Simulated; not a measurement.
# Rb2I6Pt, a composed functional: a self-consistent calculation at fixed positions

Program: an electronic-structure code (development build), plane waves with its own PAW datasets. The cell is strained, with displaced atoms. It was generated, and needn't be a real material. It carries a charge of +1 e.

## Input

Lengths are in Å, energies in eV and positions fractional. Keys for the starting density, mixing and convergence are left out.

```yaml
crystal:
  lattice:
    - [0.101487, 5.600729, 5.719706]
    - [5.585412, 0.100792, 5.720402]
    - [5.662149, 5.678161, 0.024055]
  atoms:
    - { symbol: Rb, position: [0.238785, 0.244066, 0.262985] }
    - { symbol: Rb, position: [0.732933, 0.721182, 0.788704] }
    - { symbol: I, position: [0.239432, 0.249449, 0.788016] }
    - { symbol: I, position: [0.785773, 0.740809, 0.240918] }
    - { symbol: I, position: [0.728018, 0.251521, 0.246201] }
    - { symbol: I, position: [0.216982, 0.75588, 0.786897] }
    - { symbol: I, position: [0.223086, 0.775318, 0.261668] }
    - { symbol: I, position: [0.732634, 0.2231, 0.778003] }
    - { symbol: Pt, position: [0.987602, 0.9835, 0.018149] }
kpoints:
  mp_grid: { grid: [3, 3, 3], shift: [0.5, 0.5, 0.5] }
magnetization:
  spin_polarized: false
scf:
  occupations: { method: fermi_dirac }
  lower_state_search: "off"
hamiltonian:
  pseudopotentials: { kind: paw }
  xc: { exchange: { b88: 0.71, rpw86: 0.29 }, correlation: pbe }
total_charge: 1
basis:
  ecutwfc: 420
```

## Result

- Free energy: -64422.7605 eV per cell, -7158.0845 eV per atom (its zero depends on the PAW datasets)
- Energy extrapolated to zero smearing: -64422.6559 eV per cell
- Valence electrons: 137
- k-points at the start of the run: 14
- Spin: not polarised

Electrons near each atom are the smooth valence density's integral over a sphere (radii in Å: Rb 1.40, I 1.40, Pt 1.40). The spheres may overlap, only waves up to 11 Å⁻¹ are summed, and the values aren't ionic charges.

| Atom | Electrons |
|---|---|
| Rb 1 | 7.43 |
| Rb 2 | 7.43 |
| I 3 | 14.98 |
| I 4 | 15.07 |
| I 5 | 15.01 |
| I 6 | 15.07 |
| I 7 | 15.01 |
| I 8 | 14.99 |
| Pt 9 | 16.93 |

Long-wave Fourier components of the smooth valence density, as the integral over the cell of the density times exp(-iG·r), in electrons:

| h k l | d, Å | Re | Im |
|---|---|---|---|
| 1 1 1 | 6.580 | 15.9 | 1.25 |
| 0 0 1 | 6.543 | 26.8 | -2.98 |
| 0 1 0 | 6.422 | 19.2 | 1.46 |
| 1 0 0 | 6.421 | 21.8 | 1.17 |
| 1 1 0 | 5.708 | 29.7 | 9.86 |
| 1 0 1 | 5.587 | 29.7 | -2.84 |
| 0 1 1 | 5.571 | 29.7 | -0.91 |
| 1 1 2 | 4.009 | -0.84 | -3.55 |
| 2 1 1 | 4.001 | -0.37 | 10.1 |
| 1 2 1 | 3.995 | -1.32 | 6.61 |
| 0 1 -1 | 3.985 | -0.51 | 1.68 |
| 1 0 -1 | 3.978 | 0.24 | 4.72 |
| 1 -1 0 | 3.883 | 0.01 | -11.1 |
| 2 2 1 | 3.446 | 5.99 | 2.72 |

This state isn't known to be the ground state.
